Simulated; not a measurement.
# IrIn3, PBE: a self-consistent calculation at fixed positions

Program: an electronic-structure code (development build), plane waves with its own PAW datasets. The cell is a known structure type with other elements put in, then strained and with its atoms displaced. It was generated, and needn't be a real material.

## Input

Lengths are in Å, energies in eV and positions fractional. Keys for the starting density, mixing and convergence are left out.

```yaml
crystal:
  lattice:
    - [4.323888, 0.093061, 0.031276]
    - [0.093061, 4.112488, -0.03091]
    - [0.031276, -0.03091, 4.367654]
  atoms:
    - { symbol: Ir, position: [0.931825, 0.963462, 0.017935] }
    - { symbol: In, position: [0.995774, 0.457342, 0.540814] }
    - { symbol: In, position: [0.445067, 0.909886, 0.433784] }
    - { symbol: In, position: [0.458276, 0.544397, 0.030646] }
kpoints:
  mp_grid: { grid: [4, 5, 4], shift: [0.0, 0.5, 0.0] }
magnetization:
  spin_polarized: false
scf:
  occupations: { method: fermi_dirac }
  lower_state_search: "off"
hamiltonian:
  pseudopotentials: { kind: paw }
  xc: pbe
basis:
  ecutwfc: 420
```

## Result

- Free energy: -28725.9997 eV per cell, -7181.4999 eV per atom (its zero depends on the PAW datasets)
- Energy extrapolated to zero smearing: -28725.9706 eV per cell
- Valence electrons: 56
- k-points at the start of the run: 42
- Spin: not polarised

Electrons near each atom are the smooth valence density's integral over a sphere (radii in Å: Ir 1.40, In 1.40). The spheres may overlap, only waves up to 11 Å⁻¹ are summed, and the values aren't ionic charges.

| Atom | Electrons |
|---|---|
| Ir 1 | 15.90 |
| In 2 | 11.55 |
| In 3 | 11.80 |
| In 4 | 11.79 |

Long-wave Fourier components of the smooth valence density, as the integral over the cell of the density times exp(-iG·r), in electrons:

| h k l | d, Å | Re | Im |
|---|---|---|---|
| 0 0 1 | 4.367 | 4.28 | -4.83 |
| 1 0 0 | 4.320 | 3.11 | -0.09 |
| 0 1 0 | 4.109 | 2.18 | 8.08 |
| 1 0 1 | 3.094 | 0.11 | 9.81 |
| 1 0 -1 | 3.049 | 2.11 | -0.79 |
| 1 1 0 | 3.046 | 3.66 | -2.18 |
| 0 1 -1 | 3.015 | 0.95 | 6.69 |
| 0 1 1 | 2.970 | 6.52 | -1.56 |
| 1 -1 0 | 2.914 | 1.50 | 9.10 |
| 1 1 -1 | 2.499 | 22.8 | 13.0 |
| 1 1 1 | 2.497 | 20.7 | 9.16 |
| 1 -1 1 | 2.447 | 25.0 | 0.96 |
| 1 -1 -1 | 2.401 | 22.4 | 2.85 |
| 0 0 2 | 2.183 | 19.6 | -2.18 |

This state isn't known to be the ground state.
